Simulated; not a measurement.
# WBa2ZnO6, r2SCAN: a self-consistent calculation at fixed positions

Program: an electronic-structure code (development build), plane waves with its own PAW datasets. The cell matches entry 1537302 of the Crystallography Open Database, at 1.035 times its volume per atom.

## Input

Lengths are in Å, energies in eV and positions fractional. Keys for the starting density, mixing and convergence are left out.

```yaml
crystal:
  lattice:
    - [0.0, 4.105433, 4.105433]
    - [4.105433, 0.0, 4.105433]
    - [4.105433, 4.105433, 0.0]
  atoms:
    - { symbol: W, position: [0.0, 0.0, 0.0] }
    - { symbol: Ba, position: [0.25, 0.25, 0.25] }
    - { symbol: Ba, position: [0.75, 0.75, 0.75] }
    - { symbol: Zn, position: [0.5, 0.5, 0.5] }
    - { symbol: O, position: [0.776, 0.224, 0.224] }
    - { symbol: O, position: [0.224, 0.776, 0.224] }
    - { symbol: O, position: [0.224, 0.776, 0.776] }
    - { symbol: O, position: [0.776, 0.224, 0.776] }
    - { symbol: O, position: [0.224, 0.224, 0.776] }
    - { symbol: O, position: [0.776, 0.776, 0.224] }
kpoints:
  mp_grid: { grid: [4, 4, 4], shift: [0.0, 0.0, 0.0] }
magnetization:
  spin_polarized: false
scf:
  occupations: { method: fermi_dirac, width: 0.0218 }
  lower_state_search: "off"
hamiltonian:
  pseudopotentials: { kind: paw }
  xc: r2scan
basis:
  ecutwfc: 500
```

## Result

- Free energy: -29073.6021 eV per cell, -2907.3602 eV per atom (its zero depends on the PAW datasets)
- Energy extrapolated to zero smearing: -29073.6021 eV per cell
- Valence electrons: 82
- k-points at the start of the run: 8
- Spin: not polarised

Electrons near each atom are the smooth valence density's integral over a sphere (radii in Å: W 1.40, Ba 1.40, Zn 1.40, O 0.95). The spheres may overlap, only waves up to 11 Å⁻¹ are summed, and the values aren't ionic charges.

| Atom | Electrons |
|---|---|
| W 1 | 14.46 |
| Ba 2 | 7.36 |
| Ba 3 | 7.36 |
| Zn 4 | 10.97 |
| O 5 | 5.82 |
| O 6 | 5.82 |
| O 7 | 5.82 |
| O 8 | 5.82 |
| O 9 | 5.82 |
| O 10 | 5.82 |

Long-wave Fourier components of the smooth valence density, as its integral over the cell times exp(-iG·r), in electrons:

| h k l | d, Å | Re | Im |
|---|---|---|---|
| 0 0 1 | 4.740 | 5.51 | 0.00 |
| 0 1 0 | 4.740 | 5.51 | 0.00 |
| 1 0 0 | 4.740 | 5.51 | 0.00 |
| 1 1 1 | 4.740 | 5.51 | 0.00 |
| 0 1 1 | 4.105 | 19.3 | 0.00 |
| 1 0 1 | 4.105 | 19.3 | 0.00 |
| 1 1 0 | 4.105 | 19.3 | 0.00 |
| 0 1 -1 | 2.903 | 13.5 | 0.00 |
| 1 0 -1 | 2.903 | 13.5 | 0.00 |
| 1 1 2 | 2.903 | 13.5 | 0.00 |
| 1 2 1 | 2.903 | 13.5 | 0.00 |
| 1 -1 0 | 2.903 | 13.5 | 0.00 |
| 2 1 1 | 2.903 | 13.5 | 0.00 |
| 0 1 2 | 2.476 | -3.08 | 0.00 |

This state isn't known to be the ground state.
